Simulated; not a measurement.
# K2Cl10, PBE: a self-consistent calculation at fixed positions

Program: an electronic-structure code (development build), plane waves with its own PAW datasets. The cell is disordered. It was generated, and needn't be a real material.

## Input

Lengths are in Å, energies in eV and positions fractional. Keys for the starting density, mixing and convergence are left out.

```yaml
crystal:
  lattice:
    - [7.426142, -1.851698, -1.242375]
    - [1.284698, 6.883689, -1.081667]
    - [1.502219, -0.835597, 6.351571]
  atoms:
    - { symbol: K, position: [0.405917, 0.841176, 0.177979] }
    - { symbol: K, position: [0.146223, 0.346405, 0.338078] }
    - { symbol: Cl, position: [0.582818, 0.479024, 0.324195] }
    - { symbol: Cl, position: [0.784481, 0.264332, 0.803674] }
    - { symbol: Cl, position: [0.79135, 0.951756, 0.462369] }
    - { symbol: Cl, position: [0.066387, 0.519176, 0.879164] }
    - { symbol: Cl, position: [0.598197, 0.557588, 0.734999] }
    - { symbol: Cl, position: [0.177276, 0.144401, 0.80514] }
    - { symbol: Cl, position: [0.755419, 0.162584, 0.18128] }
    - { symbol: Cl, position: [0.082033, 0.810189, 0.561131] }
    - { symbol: Cl, position: [0.809043, 0.870956, 0.850829] }
    - { symbol: Cl, position: [0.486762, 0.953079, 0.700834] }
kpoints:
  mp_grid: { grid: [3, 3, 3], shift: [0.5, 0.0, 0.0] }
magnetization:
  spin_polarized: false
scf:
  occupations: { method: fermi_dirac }
  lower_state_search: "off"
hamiltonian:
  pseudopotentials: { kind: paw }
  xc: pbe
basis:
  ecutwfc: 420
```

## Result

- Free energy: -13871.3581 eV per cell, -1155.9465 eV per atom (its zero depends on the PAW datasets)
- Energy extrapolated to zero smearing: -13871.1302 eV per cell
- Valence electrons: 88
- k-points at the start of the run: 14
- Spin: not polarised

Electrons near each atom are the smooth valence density's integral over a sphere (radii in Å: K 1.40, Cl 1.28). The spheres may overlap, only waves up to 11 Å⁻¹ are summed, and the values aren't ionic charges.

| Atom | Electrons |
|---|---|
| K 1 | 7.78 |
| K 2 | 7.77 |
| Cl 3 | 6.05 |
| Cl 4 | 5.95 |
| Cl 5 | 5.98 |
| Cl 6 | 6.01 |
| Cl 7 | 5.97 |
| Cl 8 | 5.98 |
| Cl 9 | 5.97 |
| Cl 10 | 6.06 |
| Cl 11 | 5.97 |
| Cl 12 | 6.01 |

Long-wave Fourier components of the smooth valence density, as its integral over the cell times exp(-iG·r), in electrons:

| h k l | d, Å | Re | Im |
|---|---|---|---|
| 1 0 0 | 7.718 | 0.82 | 8.63 |
| 0 1 0 | 6.896 | 6.32 | -0.05 |
| 0 0 1 | 6.379 | -2.70 | 8.99 |
| 0 1 -1 | 5.325 | 2.33 | -7.44 |
| 1 -1 0 | 5.175 | -2.66 | 11.2 |
| 1 0 1 | 5.147 | -4.22 | 6.93 |
| 1 1 0 | 5.111 | 0.80 | -3.07 |
| 1 0 -1 | 4.715 | 3.70 | -4.70 |
| 1 -1 1 | 4.566 | -0.59 | 6.31 |
| 0 1 1 | 4.228 | -4.61 | 0.30 |
| 1 1 -1 | 4.220 | -3.22 | 0.02 |
| 2 0 0 | 3.859 | -4.01 | -11.2 |
| 1 1 1 | 3.791 | -2.04 | -9.04 |
| 1 -1 -1 | 3.631 | -15.0 | -0.64 |

This state isn't known to be the ground state.
